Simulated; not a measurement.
# Pt5Au, a composed functional: a self-consistent calculation at fixed positions

Program: an electronic-structure code (development build), plane waves with its own PAW datasets. The cell is a known structure type with other elements put in, at an estimated volume. It was generated, and needn't be a real material.

## Input

Lengths are in Å, energies in eV and positions fractional. Keys for the starting density, mixing and convergence are left out.

```yaml
crystal:
  lattice:
    - [5.098208, 0.0, 0.0]
    - [-2.549104, 4.415181, 0.0]
    - [0.0, 0.0, 4.16124]
  atoms:
    - { symbol: Pt, position: [0.5, 0.0, 0.5] }
    - { symbol: Pt, position: [0.5, 0.5, 0.5] }
    - { symbol: Pt, position: [0.0, 0.5, 0.5] }
    - { symbol: Au, position: [0.0, 0.0, 0.0] }
    - { symbol: Pt, position: [0.3333, 0.6667, 0.0] }
    - { symbol: Pt, position: [0.6666, 0.3333, 0.0] }
kpoints:
  mp_grid: { grid: [2, 2, 3], shift: [0, 0, 0] }
magnetization:
  spin_polarized: false
scf:
  occupations: { method: fermi_dirac }
hamiltonian:
  pseudopotentials: { kind: paw }
  xc: { exchange: pbesol, correlation: pbesol, exx: { coeff: 0.16 } }
basis:
  ecutwfc: 420
```

## Result

The hybrid ran on the mesh above. Its free energy and density were then corrected to a 4×4×4 mesh, by adding the change that a PBEsol run showed between the two meshes.

- Free energy: -75070.6143 eV per cell, -12511.7690 eV per atom (its zero depends on the PAW datasets)
- Valence electrons: 109
- k-points at the start of the run: 6
- Spin: not polarised

Electrons near each atom are the smooth valence density's integral over a sphere (radii in Å: Pt 1.40, Au 1.40). The spheres may overlap, only waves up to 11 Å⁻¹ are summed, and the values aren't ionic charges.

| Atom | Electrons |
|---|---|
| Pt 1 | 17.53 |
| Pt 2 | 17.53 |
| Pt 3 | 17.53 |
| Au 4 | 17.69 |
| Pt 5 | 17.39 |
| Pt 6 | 17.39 |

Long-wave Fourier components of the smooth valence density, as its integral over the cell times exp(-iG·r), in electrons:

| h k l | d, Å | Re | Im |
|---|---|---|---|
| 0 1 0 | 4.415 | -13.0 | 0.00 |
| 1 0 0 | 4.415 | -13.0 | 0.00 |
| 1 -1 0 | 4.415 | -13.0 | 0.00 |
| 0 0 1 | 4.161 | 0.89 | 0.00 |
| 0 1 1 | 3.028 | 11.8 | 0.00 |
| 0 1 -1 | 3.028 | 11.8 | 0.00 |
| 1 0 1 | 3.028 | 11.8 | 0.00 |
| 1 0 -1 | 3.028 | 11.8 | 0.00 |
| 1 -1 1 | 3.028 | 11.8 | 0.00 |
| 1 -1 -1 | 3.028 | 11.8 | 0.00 |
| 1 1 0 | 2.549 | 18.9 | 0.01 |
| 1 -2 0 | 2.549 | 18.9 | 0.01 |
| 2 -1 0 | 2.549 | 18.9 | 0.01 |
| 0 2 0 | 2.208 | 23.2 | 0.00 |

This state isn't known to be the ground state.
